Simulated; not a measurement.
# Y2Gd4Co2O10, PBE: a self-consistent calculation at fixed positions

Program: an electronic-structure code (development build), plane waves with its own PAW datasets. The cell is a slab in vacuum. It was generated, and needn't be a real material.

## Input

Lengths are in Å, energies in eV and positions fractional. Keys for the starting density, mixing and convergence are left out.

```yaml
crystal:
  lattice:
    - [6.704847, 0.0, 0.0]
    - [-3.208887, -5.943758, 0.0]
    - [0.0, 0.0, 15.792004]
  atoms:
    - { symbol: "Y", position: [0.176608, 0.198533, 0.122979] }
    - { symbol: "Y", position: [0.482009, 0.494882, 0.313958] }
    - { symbol: Gd, position: [0.743493, 0.345799, 0.018078] }
    - { symbol: Gd, position: [0.035228, 0.643174, 0.223699] }
    - { symbol: Gd, position: [0.342339, 0.759609, 0.018835] }
    - { symbol: Gd, position: [0.643355, 0.056065, 0.222603] }
    - { symbol: Co, position: [0.685013, 0.67885, 0.120093] }
    - { symbol: Co, position: [0.986937, 0.001676, 0.312903] }
    - { symbol: O, position: [0.538813, 0.54428, 0.026171] }
    - { symbol: O, position: [0.84508, 0.856709, 0.212293] }
    - { symbol: O, position: [0.363063, 0.664967, 0.164683] }
    - { symbol: O, position: [0.665257, 0.968952, 0.369714] }
    - { symbol: O, position: [0.708918, 0.002922, 0.07327] }
    - { symbol: O, position: [0.998697, 0.309218, 0.273512] }
    - { symbol: O, position: [0.997417, 0.709778, 0.075097] }
    - { symbol: O, position: [0.322516, 0.031558, 0.266907] }
    - { symbol: O, position: [0.659788, 0.376375, 0.165619] }
    - { symbol: O, position: [0.96647, 0.669141, 0.364141] }
kpoints:
  mp_grid: { grid: [3, 3, 1], shift: [0.5, 0.0, 0.0] }
magnetization:
  spin_polarized: false
scf:
  occupations: { method: fermi_dirac }
  lower_state_search: "off"
hamiltonian:
  pseudopotentials: { kind: paw }
  xc: pbe
basis:
  ecutwfc: 420
```

## Result

- Free energy: -60932.2000 eV per cell, -3385.1222 eV per atom (its zero depends on the PAW datasets)
- Energy extrapolated to zero smearing: -60930.5116 eV per cell
- Valence electrons: 188
- k-points at the start of the run: 5
- Spin: not polarised

Electrons near each atom are the smooth valence density's integral over a sphere (radii in Å: Y 1.40, Gd 1.40, Co 1.39, O 0.95). The spheres may overlap, only waves up to 11 Å⁻¹ are summed, and the values aren't ionic charges.

| Atom | Electrons |
|---|---|
| Y 1 | 8.56 |
| Y 2 | 8.47 |
| Gd 3 | 15.90 |
| Gd 4 | 15.97 |
| Gd 5 | 15.90 |
| Gd 6 | 16.01 |
| Co 7 | 17.39 |
| Co 8 | 16.53 |
| O 9 | 5.67 |
| O 10 | 5.74 |
| O 11 | 5.58 |
| O 12 | 5.38 |
| O 13 | 5.58 |
| O 14 | 5.56 |
| O 15 | 5.60 |
| O 16 | 5.54 |
| O 17 | 5.61 |
| O 18 | 5.40 |

Long-wave Fourier components of the smooth valence density, as its integral over the cell times exp(-iG·r), in electrons:

| h k l | d, Å | Re | Im |
|---|---|---|---|
| 0 0 1 | 15.792 | 64.2 | -126 |
| 0 0 2 | 7.896 | -26.3 | -35.4 |
| 0 1 0 | 5.944 | 2.10 | 26.8 |
| 1 0 0 | 5.900 | 2.34 | 31.2 |
| 1 -1 0 | 5.779 | -4.07 | -0.41 |
| 0 1 1 | 5.563 | -2.53 | 1.11 |
| 0 1 -1 | 5.563 | -35.3 | 24.3 |
| 1 0 1 | 5.527 | 1.26 | -0.18 |
| 1 0 -1 | 5.527 | -39.4 | 25.2 |
| 1 -1 1 | 5.427 | -14.3 | -9.23 |
| 1 -1 -1 | 5.427 | -14.9 | 4.86 |
| 0 0 3 | 5.264 | 25.0 | 0.30 |
| 0 1 2 | 4.749 | -9.82 | 18.3 |
| 0 1 -2 | 4.749 | -34.2 | -12.2 |

This state isn't known to be the ground state.
